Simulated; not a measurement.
# NaWP3, PBE: a self-consistent calculation at fixed positions

Program: an electronic-structure code (development build), plane waves with its own PAW datasets. The cell is a known structure type with other elements put in, then strained and with its atoms displaced. It was generated, and needn't be a real material.

## Input

Lengths are in Å, energies in eV and positions fractional. Keys for the starting density, mixing and convergence are left out.

```yaml
crystal:
  lattice:
    - [4.512563, -0.018574, -0.018651]
    - [-0.018574, 4.519138, 0.011271]
    - [-0.018651, 0.011271, 4.497823]
  atoms:
    - { symbol: Na, position: [0.979439, 0.009259, 0.003192] }
    - { symbol: W, position: [0.496971, 0.482019, 0.501592] }
    - { symbol: P, position: [0.4714, 0.505439, 0.002201] }
    - { symbol: P, position: [0.997355, 0.509067, 0.519007] }
    - { symbol: P, position: [0.482906, 0.001983, 0.505937] }
kpoints:
  mp_grid: { grid: [4, 4, 4], shift: [0.0, 0.5, 0.5] }
magnetization:
  spin_polarized: false
scf:
  occupations: { method: fermi_dirac }
  lower_state_search: "off"
hamiltonian:
  pseudopotentials: { kind: paw }
  xc: pbe
basis:
  ecutwfc: 420
```

## Result

- Free energy: -14136.7192 eV per cell, -2827.3438 eV per atom (its zero depends on the PAW datasets)
- Energy extrapolated to zero smearing: -14136.6632 eV per cell
- Valence electrons: 38
- k-points at the start of the run: 32
- Spin: not polarised

Electrons near each atom are the smooth valence density's integral over a sphere (radii in Å: Na 1.40, W 1.40, P 1.39). The spheres may overlap, only waves up to 11 Å⁻¹ are summed, and the values aren't ionic charges.

| Atom | Electrons |
|---|---|
| Na 1 | 8.23 |
| W 2 | 13.38 |
| P 3 | 4.85 |
| P 4 | 4.82 |
| P 5 | 4.87 |

Long-wave Fourier components of the smooth valence density, as its integral over the cell times exp(-iG·r), in electrons:

| h k l | d, Å | Re | Im |
|---|---|---|---|
| 0 1 0 | 4.519 | -5.91 | -1.40 |
| 1 0 0 | 4.512 | -5.96 | -0.05 |
| 0 0 1 | 4.498 | -5.92 | 0.39 |
| 1 -1 0 | 3.206 | 12.5 | 0.53 |
| 1 0 -1 | 3.199 | 12.6 | 0.87 |
| 0 1 1 | 3.196 | 12.6 | 0.16 |
| 1 1 0 | 3.180 | 12.5 | 1.72 |
| 0 1 -1 | 3.180 | 12.5 | 0.84 |
| 1 0 1 | 3.172 | 12.6 | 0.83 |
| 1 -1 -1 | 2.622 | 3.58 | 2.54 |
| 1 1 -1 | 2.599 | 3.74 | 0.11 |
| 1 -1 1 | 2.599 | 3.65 | 1.98 |
| 1 1 1 | 2.594 | 3.72 | -0.42 |
| 0 2 0 | 2.260 | 12.5 | 0.25 |

This state isn't known to be the ground state.
